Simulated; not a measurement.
# AsClLi2, PBE0: a self-consistent calculation at fixed positions

Program: an electronic-structure code (development build), plane waves with its own PAW datasets. The cell is a known structure type with other elements put in, at an estimated volume. It was generated, and needn't be a real material.

## Input

Lengths are in Å, energies in eV and positions fractional. Keys for the starting density, mixing and convergence are left out.

```yaml
crystal:
  lattice:
    - [1.874457, 3.246652, 0.0]
    - [-1.874457, 3.246652, 0.0]
    - [-1.874457, 1.082215, 6.334873]
  atoms:
    - { symbol: As, position: [0.5, 0.0, 0.5] }
    - { symbol: Cl, position: [0.0, 0.0, 0.0] }
    - { symbol: Li, position: [0.2313, 0.5374, 0.6939] }
    - { symbol: Li, position: [0.7687, 0.4626, 0.3061] }
kpoints:
  mp_grid: { grid: [3, 4, 2], shift: [0, 0, 0] }
magnetization:
  spin_polarized: false
scf:
  occupations: { method: methfessel_paxton, width: 0.0426 }
hamiltonian:
  pseudopotentials: { kind: paw }
  xc: pbe0
basis:
  ecutwfc: 420
```

## Result

The hybrid ran on the mesh above. Its free energy and density were then corrected to a 6×6×3 mesh, by adding the change that a PBE run showed between the two meshes.

- Free energy: -6348.7868 eV per cell, -1587.1967 eV per atom (its zero depends on the PAW datasets)
- Valence electrons: 28
- k-points at the start of the run: 14
- Spin: not polarised

Electrons near each atom are the smooth valence density's integral over a sphere (radii in Å: As 1.40, Cl 1.28, Li 1.40). The spheres may overlap, only waves up to 11 Å⁻¹ are summed, and the values aren't ionic charges.

| Atom | Electrons |
|---|---|
| As 1 | 13.84 |
| Cl 2 | 6.14 |
| Li 3 | 2.76 |
| Li 4 | 2.76 |

Long-wave Fourier components of the smooth valence density, as its integral over the cell times exp(-iG·r), in electrons:

| h k l | d, Å | Re | Im |
|---|---|---|---|
| 0 0 1 | 6.335 | -9.11 | 0.00 |
| 1 1 0 | 3.200 | -6.13 | 0.00 |
| 0 1 1 | 3.200 | -6.14 | 0.00 |
| 1 0 0 | 3.200 | -6.12 | 0.00 |
| 0 0 2 | 3.167 | 11.4 | 0.00 |
| 0 1 0 | 3.072 | 10.2 | 0.00 |
| 1 0 -1 | 3.072 | 10.2 | 0.00 |
| 1 1 1 | 3.072 | 10.2 | 0.00 |
| 0 1 2 | 2.681 | 15.2 | 0.00 |
| 1 0 1 | 2.681 | 15.1 | 0.00 |
| 1 1 -1 | 2.681 | 15.1 | 0.00 |
| 0 1 -1 | 2.469 | -4.27 | 0.00 |
| 1 0 -2 | 2.469 | -4.30 | 0.00 |
| 1 1 2 | 2.469 | -4.30 | 0.00 |

This state isn't known to be the ground state.
